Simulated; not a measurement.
# Co6AgP4, r2SCAN: a self-consistent calculation at fixed positions

Program: an electronic-structure code (development build), plane waves with its own PAW datasets. The cell is a known structure type with other elements put in, at an estimated volume. It was generated, and needn't be a real material.

## Input

Lengths are in Å, energies in eV and positions fractional. Keys for the starting density, mixing and convergence are left out.

```yaml
crystal:
  lattice:
    - [3.308675, 5.730791, 0.0]
    - [-3.308675, 5.730791, 0.0]
    - [0.0, 0.0, 3.38427]
  atoms:
    - { symbol: Co, position: [0.5355, 0.929, 0.0] }
    - { symbol: Co, position: [0.929, 0.5355, 0.0] }
    - { symbol: Co, position: [0.5355, 0.5355, 0.0] }
    - { symbol: Co, position: [0.1996, 0.6008, 0.5] }
    - { symbol: Co, position: [0.6008, 0.1996, 0.5] }
    - { symbol: Co, position: [0.1996, 0.1996, 0.5] }
    - { symbol: Ag, position: [0.0, 0.0, 0.0] }
    - { symbol: P, position: [0.8151, 0.3698, 0.5] }
    - { symbol: P, position: [0.3698, 0.8151, 0.5] }
    - { symbol: P, position: [0.8151, 0.8151, 0.5] }
    - { symbol: P, position: [0.3333, 0.3334, 0.0] }
kpoints:
  mp_grid: { grid: [3, 3, 5], shift: [0.0, 0.0, 0.0] }
magnetization:
  spin_polarized: false
scf:
  occupations: { method: fermi_dirac }
  lower_state_search: "off"
hamiltonian:
  pseudopotentials: { kind: paw }
  xc: r2scan
basis:
  ecutwfc: 500
```

## Result

- Free energy: -41433.9032 eV per cell, -3766.7185 eV per atom (its zero depends on the PAW datasets)
- Energy extrapolated to zero smearing: -41433.8137 eV per cell
- Valence electrons: 141
- k-points at the start of the run: 12
- Spin: not polarised

Electrons near each atom are the smooth valence density's integral over a sphere (radii in Å: Co 1.39, Ag 1.40, P 1.39). The spheres may overlap, only waves up to 11 Å⁻¹ are summed, and the values aren't ionic charges.

| Atom | Electrons |
|---|---|
| Co 1 | 17.27 |
| Co 2 | 17.27 |
| Co 3 | 17.27 |
| Co 4 | 17.37 |
| Co 5 | 17.37 |
| Co 6 | 17.37 |
| Ag 7 | 18.11 |
| P 8 | 5.13 |
| P 9 | 5.13 |
| P 10 | 5.13 |
| P 11 | 5.44 |

Long-wave Fourier components of the smooth valence density, as its integral over the cell times exp(-iG·r), in electrons:

| h k l | d, Å | Re | Im |
|---|---|---|---|
| 0 1 0 | 5.731 | -3.80 | -5.84 |
| 1 0 0 | 5.731 | -3.80 | -5.85 |
| 1 1 0 | 5.731 | -3.80 | 5.85 |
| 0 0 1 | 3.384 | 9.24 | 0.00 |
| 1 -1 0 | 3.309 | -2.13 | 0.00 |
| 1 2 0 | 3.309 | -2.13 | 0.00 |
| 2 1 0 | 3.309 | -2.13 | 0.00 |
| 0 1 1 | 2.914 | 0.54 | 24.0 |
| 0 1 -1 | 2.914 | 0.54 | 24.0 |
| 1 0 1 | 2.914 | 0.54 | 24.0 |
| 1 0 -1 | 2.914 | 0.54 | 24.0 |
| 1 1 1 | 2.914 | 0.54 | -24.0 |
| 1 1 -1 | 2.914 | 0.54 | -24.0 |
| 0 2 0 | 2.865 | 22.9 | -22.2 |

This state isn't known to be the ground state.
